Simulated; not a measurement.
# PrMg12, r2SCAN +U: a self-consistent calculation at fixed positions

Program: an electronic-structure code (development build), plane waves with its own PAW datasets. The cell is a known structure type with other elements put in, at an estimated volume. It was generated, and needn't be a real material.

## Input

Lengths are in Å, energies in eV and positions fractional. Keys for the starting density, mixing and convergence are left out.

```yaml
crystal:
  lattice:
    - [0.0, 0.0, 5.117807]
    - [4.614802, -4.614802, 2.558904]
    - [4.614802, 4.614802, -2.558904]
  atoms:
    - { symbol: Pr, position: [0.0, 0.0, 0.0] }
    - { symbol: Mg, position: [0.0, 0.36, 0.36] }
    - { symbol: Mg, position: [0.36, 0.64, 0.36] }
    - { symbol: Mg, position: [0.0, 0.64, 0.64] }
    - { symbol: Mg, position: [0.64, 0.36, 0.64] }
    - { symbol: Mg, position: [0.5, 0.78, 0.78] }
    - { symbol: Mg, position: [0.28, 0.22, 0.78] }
    - { symbol: Mg, position: [0.5, 0.22, 0.22] }
    - { symbol: Mg, position: [0.72, 0.78, 0.22] }
    - { symbol: Mg, position: [0.5, 0.0, 0.5] }
    - { symbol: Mg, position: [0.5, 0.5, 0.0] }
    - { symbol: Mg, position: [0.0, 0.0, 0.5] }
    - { symbol: Mg, position: [0.0, 0.5, 0.0] }
kpoints:
  mp_grid: { grid: [4, 3, 3], shift: [0.0, 0.5, 0.5] }
magnetization:
  spin_polarized: false
scf:
  occupations: { method: fermi_dirac }
hamiltonian:
  pseudopotentials: { kind: paw }
  xc: r2scan
  hubbard:
    projectors: all-electron-ortho-atomic
    sites: [{ species: Pr, l: f, u: 4.25, j: 0.43 }]
basis:
  ecutwfc: 500
```

## Result

- Free energy: -30057.2851 eV per cell, -2312.0989 eV per atom (its zero depends on the PAW datasets)
- Energy extrapolated to zero smearing: -30057.2031 eV per cell
- Valence electrons: 133
- k-points at the start of the run: 14
- Spin: not polarised

Electrons near each atom are the smooth valence density's integral over a sphere (radii in Å: Pr 1.40, Mg 1.40). The spheres may overlap, only waves up to 11 Å⁻¹ are summed, and the values aren't ionic charges.

| Atom | Electrons |
|---|---|
| Pr 1 | 10.46 |
| Mg 2 | 9.23 |
| Mg 3 | 9.23 |
| Mg 4 | 9.23 |
| Mg 5 | 9.23 |
| Mg 6 | 9.32 |
| Mg 7 | 9.32 |
| Mg 8 | 9.32 |
| Mg 9 | 9.32 |
| Mg 10 | 9.43 |
| Mg 11 | 9.43 |
| Mg 12 | 9.43 |
| Mg 13 | 9.43 |

Eigenvalues of the Hubbard occupation matrices (for one spin):

- Pr 1 4f: 0.01 0.01 0.01 0.01 0.01 0.02 0.99

Long-wave Fourier components of the smooth valence density, as its integral over the cell times exp(-iG·r), in electrons:

| h k l | d, Å | Re | Im |
|---|---|---|---|
| 0 0 1 | 6.526 | -5.75 | 0.00 |
| 0 1 0 | 6.526 | -5.75 | 0.00 |
| 0 1 -1 | 4.615 | -10.0 | 0.00 |
| 0 1 1 | 4.615 | -10.0 | 0.00 |
| 1 0 0 | 4.476 | -5.14 | 0.00 |
| 1 0 -1 | 4.476 | -5.14 | 0.00 |
| 1 1 0 | 4.476 | -5.14 | 0.00 |
| 1 1 -1 | 4.476 | -5.14 | 0.00 |
| 0 0 2 | 3.263 | 2.68 | 0.00 |
| 0 2 0 | 3.263 | 2.68 | 0.00 |
| 1 0 1 | 3.213 | 4.85 | 0.00 |
| 1 1 -2 | 3.213 | 4.85 | 0.00 |
| 1 2 -1 | 3.213 | 4.85 | 0.00 |
| 1 -1 0 | 3.213 | 4.85 | 0.00 |

This state isn't known to be the ground state.
